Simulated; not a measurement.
# O6Tb2H6, PBE: a self-consistent calculation at fixed positions

Program: an electronic-structure code (development build), plane waves with its own PAW datasets. The cell is strained, with displaced atoms. It was generated, and needn't be a real material.

## Input

Lengths are in Å, energies in eV and positions fractional. Keys for the starting density, mixing and convergence are left out.

```yaml
crystal:
  lattice:
    - [6.288574, -0.207326, 0.024541]
    - [-3.323836, 5.22356, -0.104568]
    - [0.014006, -0.060823, 3.511043]
  atoms:
    - { symbol: O, position: [0.38245, 0.315758, 0.254812] }
    - { symbol: O, position: [0.093437, 0.395771, 0.718582] }
    - { symbol: O, position: [0.689895, 0.07974, 0.244624] }
    - { symbol: O, position: [0.593224, 0.674776, 0.74352] }
    - { symbol: O, position: [0.916569, 0.599918, 0.246659] }
    - { symbol: O, position: [0.333747, 0.914629, 0.751908] }
    - { symbol: Tb, position: [0.334401, 0.666927, 0.226273] }
    - { symbol: Tb, position: [0.67295, 0.329777, 0.740211] }
    - { symbol: H, position: [0.271703, 0.140423, 0.276435] }
    - { symbol: H, position: [0.132695, 0.273517, 0.72472] }
    - { symbol: H, position: [0.843151, 0.132954, 0.252136] }
    - { symbol: H, position: [0.73291, 0.86288, 0.742605] }
    - { symbol: H, position: [0.871642, 0.723372, 0.270155] }
    - { symbol: H, position: [0.153336, 0.872153, 0.725843] }
kpoints:
  mp_grid: { grid: [4, 4, 5], shift: [0.0, 0.5, 0.5] }
magnetization:
  spin_polarized: false
scf:
  occupations: { method: fermi_dirac }
  lower_state_search: "off"
hamiltonian:
  pseudopotentials: { kind: paw }
  xc: pbe
basis:
  ecutwfc: 420
```

## Result

- Free energy: -23384.9956 eV per cell, -1670.3568 eV per atom (its zero depends on the PAW datasets)
- Energy extrapolated to zero smearing: -23384.2295 eV per cell
- Valence electrons: 80
- k-points at the start of the run: 40
- Spin: not polarised

Electrons near each atom are the smooth valence density's integral over a sphere (radii in Å: O 0.95, Tb 1.40, H 0.66). The spheres may overlap, only waves up to 11 Å⁻¹ are summed, and the values aren't ionic charges.

| Atom | Electrons |
|---|---|
| O 1 | 5.92 |
| O 2 | 5.95 |
| O 3 | 6.06 |
| O 4 | 5.85 |
| O 5 | 5.91 |
| O 6 | 5.88 |
| Tb 7 | 17.02 |
| Tb 8 | 16.96 |
| H 9 | 1.25 |
| H 10 | 1.20 |
| H 11 | 1.53 |
| H 12 | 1.02 |
| H 13 | 1.10 |
| H 14 | 0.95 |

Long-wave Fourier components of the smooth valence density, as its integral over the cell times exp(-iG·r), in electrons:

| h k l | d, Å | Re | Im |
|---|---|---|---|
| 1 -1 0 | 5.518 | -18.3 | 2.05 |
| 1 0 0 | 5.194 | -17.7 | -0.25 |
| 0 1 0 | 5.109 | -17.5 | -0.32 |
| 0 0 1 | 3.509 | -0.24 | -0.03 |
| 2 -1 0 | 3.139 | 14.3 | -2.45 |
| 1 -2 0 | 3.083 | 11.4 | 0.16 |
| 1 -1 1 | 2.994 | 10.9 | 0.37 |
| 0 1 -1 | 2.941 | -11.7 | 2.67 |
| 1 -1 -1 | 2.929 | -12.3 | 2.15 |
| 1 0 -1 | 2.925 | 10.9 | -0.54 |
| 1 1 0 | 2.912 | 11.7 | -0.31 |
| 1 0 1 | 2.891 | -13.0 | -2.11 |
| 0 1 1 | 2.847 | 12.0 | 2.50 |
| 2 -2 0 | 2.759 | -9.22 | 1.04 |

This state isn't known to be the ground state.
